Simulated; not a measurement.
# Zn2Ca2N2, r2SCAN: a self-consistent calculation at fixed positions

Program: an electronic-structure code (development build), plane waves with its own PAW datasets. The cell is a known structure type with other elements put in, at an estimated volume, with no exact symmetry. It was generated, and needn't be a real material.

## Input

Lengths are in Å, energies in eV and positions fractional. Keys for the starting density, mixing and convergence are left out.

```yaml
crystal:
  lattice:
    - [3.37585881, -0.07164391, -0.00118126]
    - [-0.07164391, 3.413484, -0.01803935]
    - [-0.00249985, -0.03819144, 7.08474953]
  atoms:
    - { symbol: Zn, position: [0.962435, 0.542027, 0.119158] }
    - { symbol: Zn, position: [0.497538, 0.999599, 0.927227] }
    - { symbol: Ca, position: [0.024875, 0.532875, 0.635324] }
    - { symbol: Ca, position: [0.474938, 0.952624, 0.355484] }
    - { symbol: "N", position: [0.002109, 0.501991, 0.330852] }
    - { symbol: "N", position: [0.428823, 0.020716, 0.634839] }
kpoints:
  mp_grid: { grid: [5, 5, 3], shift: [0.5, 0.0, 0.5] }
magnetization:
  spin_polarized: false
scf:
  occupations: { method: fermi_dirac }
  lower_state_search: "off"
hamiltonian:
  pseudopotentials: { kind: paw }
  xc: r2scan
basis:
  ecutwfc: 500
```

## Result

- Free energy: -11064.1656 eV per cell, -1844.0276 eV per atom (its zero depends on the PAW datasets)
- Energy extrapolated to zero smearing: -11064.1269 eV per cell
- Valence electrons: 54
- k-points at the start of the run: 38
- Spin: not polarised

Electrons near each atom are the smooth valence density's integral over a sphere (radii in Å: Zn 1.40, Ca 1.40, N 1.02). The spheres may overlap, only waves up to 11 Å⁻¹ are summed, and the values aren't ionic charges.

| Atom | Electrons |
|---|---|
| Zn 1 | 12.69 |
| Zn 2 | 11.27 |
| Ca 3 | 9.04 |
| Ca 4 | 9.16 |
| N 5 | 5.32 |
| N 6 | 4.93 |

Long-wave Fourier components of the smooth valence density, as its integral over the cell times exp(-iG·r), in electrons:

| h k l | d, Å | Re | Im |
|---|---|---|---|
| 0 0 1 | 7.084 | 1.32 | -3.56 |
| 0 0 2 | 3.542 | 1.30 | -2.62 |
| 0 1 0 | 3.411 | 0.16 | 5.08 |
| 1 0 0 | 3.374 | 0.13 | -1.71 |
| 0 1 -1 | 3.086 | -1.00 | -6.40 |
| 0 1 1 | 3.061 | 3.71 | 6.69 |
| 1 0 -1 | 3.047 | -3.96 | 9.70 |
| 1 0 1 | 3.045 | 1.03 | -2.54 |
| 0 1 -2 | 2.470 | 3.60 | -17.0 |
| 1 -1 0 | 2.451 | -28.6 | -4.79 |
| 1 0 -2 | 2.444 | -5.33 | 17.6 |
| 0 1 2 | 2.444 | 5.84 | 16.3 |
| 1 0 2 | 2.442 | -4.07 | -16.5 |
| 0 0 3 | 2.361 | 10.0 | 3.91 |

This state isn't known to be the ground state.
